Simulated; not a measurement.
# Cr2B6Ce, PBE: a self-consistent calculation at fixed positions

Program: an electronic-structure code (development build), plane waves with its own PAW datasets. The cell is disordered. It was generated, and needn't be a real material.

## Input

Lengths are in Å, energies in eV and positions fractional. Keys for the starting density, mixing and convergence are left out.

```yaml
crystal:
  lattice:
    - [4.897523, 0.250958, 0.04168]
    - [-0.601839, 4.342815, 0.224747]
    - [0.830347, -0.059729, 4.23043]
  atoms:
    - { symbol: Cr, position: [0.790391, 0.565875, 0.826413] }
    - { symbol: Cr, position: [0.204541, 0.127486, 0.169077] }
    - { symbol: B, position: [0.292515, 0.60072, 0.108471] }
    - { symbol: B, position: [0.881193, 0.793942, 0.209552] }
    - { symbol: B, position: [0.127981, 0.739562, 0.475108] }
    - { symbol: B, position: [0.923706, 0.434146, 0.345584] }
    - { symbol: B, position: [0.312046, 0.525299, 0.703008] }
    - { symbol: B, position: [0.054312, 0.213221, 0.757961] }
    - { symbol: Ce, position: [0.547285, 0.047036, 0.592181] }
kpoints:
  mp_grid: { grid: [4, 4, 4], shift: [0.0, 0.0, 0.0] }
magnetization:
  spin_polarized: false
scf:
  occupations: { method: fermi_dirac }
  lower_state_search: "off"
hamiltonian:
  pseudopotentials: { kind: paw }
  xc: pbe
basis:
  ecutwfc: 420
```

## Result

- Free energy: -14261.3261 eV per cell, -1584.5918 eV per atom (its zero depends on the PAW datasets)
- Energy extrapolated to zero smearing: -14261.2106 eV per cell
- Valence electrons: 58
- k-points at the start of the run: 36
- Spin: not polarised

Electrons near each atom are the smooth valence density's integral over a sphere (radii in Å: Cr 1.40, B 1.15, Ce 1.40). The spheres may overlap, only waves up to 11 Å⁻¹ are summed, and the values aren't ionic charges.

| Atom | Electrons |
|---|---|
| Cr 1 | 13.97 |
| Cr 2 | 14.26 |
| B 3 | 3.08 |
| B 4 | 3.17 |
| B 5 | 3.51 |
| B 6 | 3.31 |
| B 7 | 3.23 |
| B 8 | 2.97 |
| Ce 9 | 9.86 |

Long-wave Fourier components of the smooth valence density, as its integral over the cell times exp(-iG·r), in electrons:

| h k l | d, Å | Re | Im |
|---|---|---|---|
| 1 0 0 | 4.786 | 4.39 | -1.54 |
| 0 1 0 | 4.372 | -0.07 | -3.06 |
| 0 0 1 | 4.223 | 3.01 | 2.83 |
| 1 0 1 | 3.540 | -10.3 | -6.20 |
| 1 -1 0 | 3.382 | 4.20 | -12.2 |
| 1 1 0 | 3.093 | -13.4 | -11.4 |
| 0 1 1 | 3.081 | -9.97 | -11.4 |
| 0 1 -1 | 2.996 | 1.87 | 9.96 |
| 1 0 -1 | 2.890 | 18.7 | 2.61 |
| 1 -1 1 | 2.811 | 11.5 | -11.4 |
| 1 1 1 | 2.695 | -2.72 | -10.3 |
| 1 -1 -1 | 2.497 | 5.88 | 1.39 |
| 2 0 0 | 2.393 | -11.5 | -0.64 |
| 1 1 -1 | 2.334 | -1.68 | -5.67 |

This state isn't known to be the ground state.
